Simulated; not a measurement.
# Rh4Li4Sb4, a composed functional: a self-consistent calculation at fixed positions

Program: an electronic-structure code (development build), plane waves with its own PAW datasets. The cell is a known structure type with other elements put in, at an estimated volume. It was generated, and needn't be a real material.

## Input

Lengths are in Å, energies in eV and positions fractional. Keys for the starting density, mixing and convergence are left out.

```yaml
crystal:
  lattice:
    - [6.614764, 0.0, 0.0]
    - [0.0, 3.98515, 0.0]
    - [0.0, 0.0, 7.715484]
  atoms:
    - { symbol: Rh, position: [0.855, 0.25, 0.064] }
    - { symbol: Rh, position: [0.645, 0.75, 0.564] }
    - { symbol: Rh, position: [0.355, 0.25, 0.436] }
    - { symbol: Rh, position: [0.145, 0.75, 0.936] }
    - { symbol: Li, position: [0.972, 0.25, 0.684] }
    - { symbol: Li, position: [0.528, 0.75, 0.184] }
    - { symbol: Li, position: [0.472, 0.25, 0.816] }
    - { symbol: Li, position: [0.028, 0.75, 0.316] }
    - { symbol: Sb, position: [0.243, 0.25, 0.122] }
    - { symbol: Sb, position: [0.257, 0.75, 0.622] }
    - { symbol: Sb, position: [0.743, 0.25, 0.378] }
    - { symbol: Sb, position: [0.757, 0.75, 0.878] }
kpoints:
  mp_grid: { grid: [3, 5, 3], shift: [0.0, 0.5, 0.5] }
magnetization:
  spin_polarized: false
scf:
  occupations: { method: fermi_dirac }
  lower_state_search: "off"
hamiltonian:
  pseudopotentials: { kind: paw }
  xc: { exchange: { rpbe: 0.28, b88: 0.72 }, correlation: pbe }
basis:
  ecutwfc: 420
```

## Result

- Free energy: -52502.6121 eV per cell, -4375.2177 eV per atom (its zero depends on the PAW datasets)
- Energy extrapolated to zero smearing: -52502.5175 eV per cell
- Valence electrons: 140
- k-points at the start of the run: 12
- Spin: not polarised

Electrons near each atom are the smooth valence density's integral over a sphere (radii in Å: Rh 1.40, Li 1.40, Sb 1.40). The spheres may overlap, only waves up to 11 Å⁻¹ are summed, and the values aren't ionic charges.

| Atom | Electrons |
|---|---|
| Rh 1 | 16.49 |
| Rh 2 | 16.49 |
| Rh 3 | 16.49 |
| Rh 4 | 16.49 |
| Li 5 | 2.81 |
| Li 6 | 2.81 |
| Li 7 | 2.81 |
| Li 8 | 2.81 |
| Sb 9 | 13.42 |
| Sb 10 | 13.42 |
| Sb 11 | 13.42 |
| Sb 12 | 13.42 |

Long-wave Fourier components of the smooth valence density, as its integral over the cell times exp(-iG·r), in electrons:

| h k l | d, Å | Re | Im |
|---|---|---|---|
| 1 0 1 | 5.022 | 30.0 | 0.00 |
| 1 0 -1 | 5.022 | 30.0 | 0.00 |
| 0 0 2 | 3.858 | 31.3 | 0.00 |
| 0 1 1 | 3.541 | -39.4 | 0.00 |
| 0 1 -1 | 3.541 | 39.4 | 0.00 |
| 1 0 2 | 3.332 | -10.8 | 0.00 |
| 1 0 -2 | 3.332 | 10.8 | 0.00 |
| 2 0 0 | 3.307 | -42.4 | 0.00 |
| 1 1 1 | 3.122 | 5.41 | 0.00 |
| 1 1 -1 | 3.122 | 5.41 | 0.00 |
| 1 -1 1 | 3.122 | -5.41 | 0.00 |
| 1 -1 -1 | 3.122 | -5.41 | 0.00 |
| 2 0 1 | 3.040 | 11.9 | 0.00 |
| 2 0 -1 | 3.040 | -11.9 | 0.00 |

This state isn't known to be the ground state.
